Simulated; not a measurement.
# Bi2Zn2Sc2Ge2O6, PBE: a self-consistent calculation at fixed positions

Program: an electronic-structure code (development build), plane waves with its own PAW datasets. The cell is a stack of two films. It was generated, and needn't be a real material.

## Input

Lengths are in Å, energies in eV and positions fractional. Keys for the starting density, mixing and convergence are left out.

```yaml
crystal:
  lattice:
    - [4.850669, 0.039646, -0.042002]
    - [0.061472, 7.690707, -0.006891]
    - [-0.058699, -0.006211, 6.814961]
  atoms:
    - { symbol: Bi, position: [0.411779, 0.662893, 0.172817] }
    - { symbol: Bi, position: [0.922674, 0.157183, 0.369006] }
    - { symbol: Zn, position: [0.413932, 0.050499, 0.183408] }
    - { symbol: Zn, position: [0.934695, 0.536686, 0.348222] }
    - { symbol: Sc, position: [0.714705, 0.775112, 0.651609] }
    - { symbol: Sc, position: [0.206413, 0.548495, 0.691427] }
    - { symbol: Ge, position: [0.227854, 0.070586, 0.755895] }
    - { symbol: Ge, position: [0.735232, 0.24238, 0.630732] }
    - { symbol: O, position: [0.581173, 0.479303, 0.584557] }
    - { symbol: O, position: [0.537311, 0.195081, 0.840517] }
    - { symbol: O, position: [0.014021, 0.30118, 0.741611] }
    - { symbol: O, position: [0.336105, 0.830538, 0.785795] }
    - { symbol: O, position: [0.887256, 0.702331, 0.94252] }
    - { symbol: O, position: [0.870606, 0.03267, 0.605663] }
kpoints:
  mp_grid: { grid: [4, 3, 3], shift: [0.5, 0.0, 0.0] }
magnetization:
  spin_polarized: false
scf:
  occupations: { method: cold, width: 0.0159 }
  lower_state_search: "off"
hamiltonian:
  pseudopotentials: { kind: paw }
  xc: pbe
basis:
  ecutwfc: 420
```

## Result

- Free energy: -47689.7585 eV per cell, -3406.4113 eV per atom (its zero depends on the PAW datasets)
- Energy extrapolated to zero smearing: -47689.7583 eV per cell
- Valence electrons: 140
- k-points at the start of the run: 18
- Spin: not polarised

Electrons near each atom are the smooth valence density's integral over a sphere (radii in Å: Bi 1.40, Zn 1.40, Sc 1.40, Ge 1.40, O 0.95). The spheres may overlap, only waves up to 11 Å⁻¹ are summed, and the values aren't ionic charges.

| Atom | Electrons |
|---|---|
| Bi 1 | 12.68 |
| Bi 2 | 13.54 |
| Zn 3 | 10.96 |
| Zn 4 | 11.18 |
| Sc 5 | 9.62 |
| Sc 6 | 9.63 |
| Ge 7 | 13.47 |
| Ge 8 | 15.92 |
| O 9 | 5.65 |
| O 10 | 5.74 |
| O 11 | 5.94 |
| O 12 | 5.63 |
| O 13 | 5.44 |
| O 14 | 6.01 |

Long-wave Fourier components of the smooth valence density, as its integral over the cell times exp(-iG·r), in electrons:

| h k l | d, Å | Re | Im |
|---|---|---|---|
| 0 1 0 | 7.690 | 5.69 | -8.72 |
| 0 0 1 | 6.814 | -21.6 | 23.1 |
| 0 1 -1 | 5.104 | -3.53 | 8.87 |
| 0 1 1 | 5.096 | 14.7 | 22.4 |
| 1 0 0 | 4.850 | 2.43 | 4.63 |
| 1 1 0 | 4.132 | 3.92 | -15.5 |
| 1 -1 0 | 4.072 | -15.5 | 4.28 |
| 1 0 -1 | 3.984 | -16.1 | -23.8 |
| 1 0 1 | 3.919 | -16.0 | -19.0 |
| 0 2 0 | 3.845 | -2.65 | -38.4 |
| 1 1 -1 | 3.558 | -9.08 | -2.94 |
| 1 -1 -1 | 3.517 | -4.39 | -19.4 |
| 1 1 1 | 3.509 | -18.3 | 5.69 |
| 1 -1 1 | 3.475 | 4.58 | -5.80 |

This state isn't known to be the ground state.
